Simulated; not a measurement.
# Li2Nb2Ge2O10, RPBE: a self-consistent calculation at fixed positions

Program: an electronic-structure code (development build), plane waves with its own PAW datasets. The cell is a known structure type with other elements put in, at an estimated volume. It was generated, and needn't be a real material.

## Input

Lengths are in Å, energies in eV and positions fractional. Keys for the starting density, mixing and convergence are left out.

```yaml
crystal:
  lattice:
    - [3.758936, 4.027563, 0.0]
    - [3.758936, -4.027563, 0.0]
    - [3.66489, 0.0, -6.465829]
  atoms:
    - { symbol: Li, position: [0.3128, 0.6872, 0.25] }
    - { symbol: Li, position: [0.6872, 0.3128, 0.75] }
    - { symbol: Nb, position: [0.0, 0.0, 0.0] }
    - { symbol: Nb, position: [0.0, 0.0, 0.5] }
    - { symbol: Ge, position: [0.36046, 0.63954, 0.75] }
    - { symbol: Ge, position: [0.63954, 0.36046, 0.25] }
    - { symbol: O, position: [0.0673, 0.9327, 0.25] }
    - { symbol: O, position: [0.9327, 0.0673, 0.75] }
    - { symbol: O, position: [0.6976, 0.7006, 0.1495] }
    - { symbol: O, position: [0.2994, 0.3024, 0.3505] }
    - { symbol: O, position: [0.3024, 0.2994, 0.8505] }
    - { symbol: O, position: [0.7006, 0.6976, 0.6495] }
    - { symbol: O, position: [0.2377, 0.7639, 0.94] }
    - { symbol: O, position: [0.2361, 0.7623, 0.56] }
    - { symbol: O, position: [0.7623, 0.2361, 0.06] }
    - { symbol: O, position: [0.7639, 0.2377, 0.44] }
kpoints:
  mp_grid: { grid: [4, 4, 3], shift: [0.0, 0.0, 0.0] }
magnetization:
  spin_polarized: false
scf:
  occupations: { method: fermi_dirac }
  lower_state_search: "off"
hamiltonian:
  pseudopotentials: { kind: paw }
  xc: rpbe
basis:
  ecutwfc: 420
```

## Result

- Free energy: -23832.6910 eV per cell, -1489.5432 eV per atom (its zero depends on the PAW datasets)
- Energy extrapolated to zero smearing: -23832.6910 eV per cell
- Valence electrons: 120
- k-points at the start of the run: 17
- Spin: not polarised

Electrons near each atom are the smooth valence density's integral over a sphere (radii in Å: Li 1.40, Nb 1.40, Ge 1.40, O 0.95). The spheres may overlap, only waves up to 11 Å⁻¹ are summed, and the values aren't ionic charges.

| Atom | Electrons |
|---|---|
| Li 1 | 3.27 |
| Li 2 | 3.27 |
| Nb 3 | 12.19 |
| Nb 4 | 12.19 |
| Ge 5 | 15.29 |
| Ge 6 | 15.29 |
| O 7 | 5.83 |
| O 8 | 5.83 |
| O 9 | 5.86 |
| O 10 | 5.86 |
| O 11 | 5.86 |
| O 12 | 5.86 |
| O 13 | 5.84 |
| O 14 | 5.84 |
| O 15 | 5.84 |
| O 16 | 5.84 |

Long-wave Fourier components of the smooth valence density, as its integral over the cell times exp(-iG·r), in electrons:

| h k l | d, Å | Re | Im |
|---|---|---|---|
| 0 1 0 | 5.077 | 7.65 | 0.00 |
| 1 0 0 | 5.077 | 7.65 | 0.00 |
| 0 1 1 | 5.039 | -16.9 | 0.00 |
| 1 0 1 | 5.039 | 16.9 | 0.00 |
| 1 -1 0 | 4.028 | 17.4 | 0.00 |
| 1 -1 1 | 3.419 | -22.8 | 0.00 |
| 1 -1 -1 | 3.419 | 22.8 | 0.00 |
| 0 1 -1 | 3.409 | 15.1 | 0.00 |
| 1 0 -1 | 3.409 | -15.1 | 0.00 |
| 0 1 2 | 3.374 | 40.8 | 0.00 |
| 1 0 2 | 3.374 | 40.8 | 0.00 |
| 1 1 0 | 3.270 | 51.1 | 0.00 |
| 0 0 2 | 3.233 | -10.8 | 0.00 |
| 1 1 2 | 3.229 | -11.1 | 0.00 |

This state isn't known to be the ground state.
